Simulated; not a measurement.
# PtCl2I, HSE06: a self-consistent calculation at fixed positions

Program: an electronic-structure code (development build), plane waves with its own PAW datasets. The system is an isolated atom, molecule or cluster in a periodic box.

## Input

Lengths are in Å, energies in eV and positions fractional. Keys for the starting density, mixing and convergence are left out.

```yaml
crystal:
  lattice:
    - [12.256152, 0.0, 0.0]
    - [0.0, 12.256152, 0.0]
    - [0.0, 0.0, 12.256152]
  atoms:
    - { symbol: Pt, position: [0.5, 0.5, 0.5], spin: 1.0 }
    - { symbol: Cl, position: [0.686662984, 0.5, 0.576684292] }
    - { symbol: Cl, position: [0.406668508, 0.661654886, 0.576684292] }
    - { symbol: I, position: [0.405043943, 0.335531285, 0.578019089] }
kpoints:
  mp_grid: { grid: [1, 1, 1], shift: [0, 0, 0] }
magnetization:
  spin_polarized: true
scf:
  occupations: { method: fermi_dirac }
hamiltonian:
  pseudopotentials: { kind: paw }
  xc: hse06
basis:
  ecutwfc: 420
```

## Result

- Free energy: -22201.2947 eV per cell, -5550.3237 eV per atom (its zero depends on the PAW datasets)
- Valence electrons: 49
- k-points at the start of the run: 1
- Spin: collinear
- Total spin moment of the cell: about 1.0 μB

Electrons near each atom are the smooth valence density's integral over a sphere (radii in Å: Pt 1.40, Cl 1.28, I 1.40). The spheres may overlap, only waves up to 11 Å⁻¹ are summed, and the values aren't ionic charges. The spin moments are the program's own, from other spheres that don't overlap.

| Atom | Electrons | Spin moment, μB |
|---|---|---|
| Pt 1 | 16.61 | 0.49 |
| Cl 2 | 6.07 | 0.11 |
| Cl 3 | 6.07 | 0.11 |
| I 4 | 15.03 | 0.06 |

Long-wave Fourier components of the smooth valence density, as its integral over the cell times exp(-iG·r), in electrons:

| h k l | d, Å | Re | Im |
|---|---|---|---|
| 0 0 1 | 12.256 | -43.7 | 14.0 |
| 0 1 0 | 12.256 | -36.0 | -8.21 |
| 1 0 0 | 12.256 | -39.0 | -6.62 |
| 0 1 1 | 8.666 | 36.3 | -1.50 |
| 0 1 -1 | 8.666 | 28.8 | 15.5 |
| 1 0 1 | 8.666 | 38.1 | -4.24 |
| 1 0 -1 | 8.666 | 32.1 | 15.5 |
| 1 1 0 | 8.666 | 24.2 | 7.04 |
| 1 -1 0 | 8.666 | 33.1 | -6.11 |
| 1 1 1 | 7.076 | -25.8 | -2.56 |
| 1 1 -1 | 7.076 | -19.2 | -9.50 |
| 1 -1 1 | 7.076 | -27.4 | 12.8 |
| 1 -1 -1 | 7.076 | -32.9 | -2.37 |
| 0 0 2 | 6.128 | 30.6 | -22.0 |

This state isn't known to be the ground state.
